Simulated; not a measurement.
# HoRh2Si2H4, a composed functional: a self-consistent calculation at fixed positions

Program: an electronic-structure code (development build), plane waves with its own PAW datasets. The cell is a stack of two films. It was generated, and needn't be a real material.

## Input

Lengths are in Å, energies in eV and positions fractional. Keys for the starting density, mixing and convergence are left out.

```yaml
crystal:
  lattice:
    - [3.869156, -0.026194, -0.145811]
    - [-1.905645, -4.237744, 0.070122]
    - [-0.361444, 0.006247, 9.757497]
  atoms:
    - { symbol: Ho, position: [0.497509, 0.725382, 0.432943] }
    - { symbol: Rh, position: [0.174778, 0.152416, 0.309132] }
    - { symbol: Rh, position: [0.609596, 0.00912, 0.064601] }
    - { symbol: Si, position: [0.982356, 0.777066, 0.126086] }
    - { symbol: Si, position: [0.777907, 0.364707, 0.250438] }
    - { symbol: H, position: [0.115632, 0.472028, 0.820701] }
    - { symbol: H, position: [0.777969, 0.78637, 0.588037] }
    - { symbol: H, position: [0.10522, 0.45462, 0.939927] }
    - { symbol: H, position: [0.754603, 0.781213, 0.702481] }
kpoints:
  mp_grid: { grid: [5, 4, 2], shift: [0.5, 0.0, 0.5] }
magnetization:
  spin_polarized: false
scf:
  occupations: { method: cold, width: 0.1613 }
  lower_state_search: "off"
hamiltonian:
  pseudopotentials: { kind: paw }
  xc: { exchange: rpbe, correlation: pbe }
basis:
  ecutwfc: 420
```

## Result

- Free energy: -25487.0206 eV per cell, -2831.8912 eV per atom (its zero depends on the PAW datasets)
- Energy extrapolated to zero smearing: -25487.0135 eV per cell
- Valence electrons: 67
- k-points at the start of the run: 20
- Spin: not polarised

Electrons near each atom are the smooth valence density's integral over a sphere (radii in Å: Ho 1.40, Rh 1.40, Si 1.40, H 0.66). The spheres may overlap, only waves up to 11 Å⁻¹ are summed, and the values aren't ionic charges.

| Atom | Electrons |
|---|---|
| Ho 1 | 19.12 |
| Rh 2 | 16.74 |
| Rh 3 | 16.42 |
| Si 4 | 4.02 |
| Si 5 | 4.27 |
| H 6 | 0.55 |
| H 7 | 0.69 |
| H 8 | 0.53 |
| H 9 | 0.54 |

Long-wave Fourier components of the smooth valence density, as its integral over the cell times exp(-iG·r), in electrons:

| h k l | d, Å | Re | Im |
|---|---|---|---|
| 0 0 1 | 9.737 | -6.41 | -33.2 |
| 0 0 2 | 4.869 | 7.91 | 9.86 |
| 0 1 0 | 4.250 | 16.2 | 6.11 |
| 0 1 -1 | 3.896 | 14.9 | -0.18 |
| 0 1 1 | 3.895 | 5.54 | -21.4 |
| 1 0 0 | 3.533 | -15.7 | -1.05 |
| 1 -1 0 | 3.498 | 4.13 | 19.2 |
| 1 0 -1 | 3.397 | 10.5 | 5.41 |
| 1 -1 -1 | 3.365 | -20.5 | -0.04 |
| 1 0 1 | 3.251 | -1.12 | 13.4 |
| 0 0 3 | 3.246 | 8.97 | -18.3 |
| 1 -1 1 | 3.223 | -10.8 | -12.6 |
| 0 1 -2 | 3.203 | 4.46 | 23.4 |
| 0 1 2 | 3.201 | 0.26 | 9.40 |

This state isn't known to be the ground state.
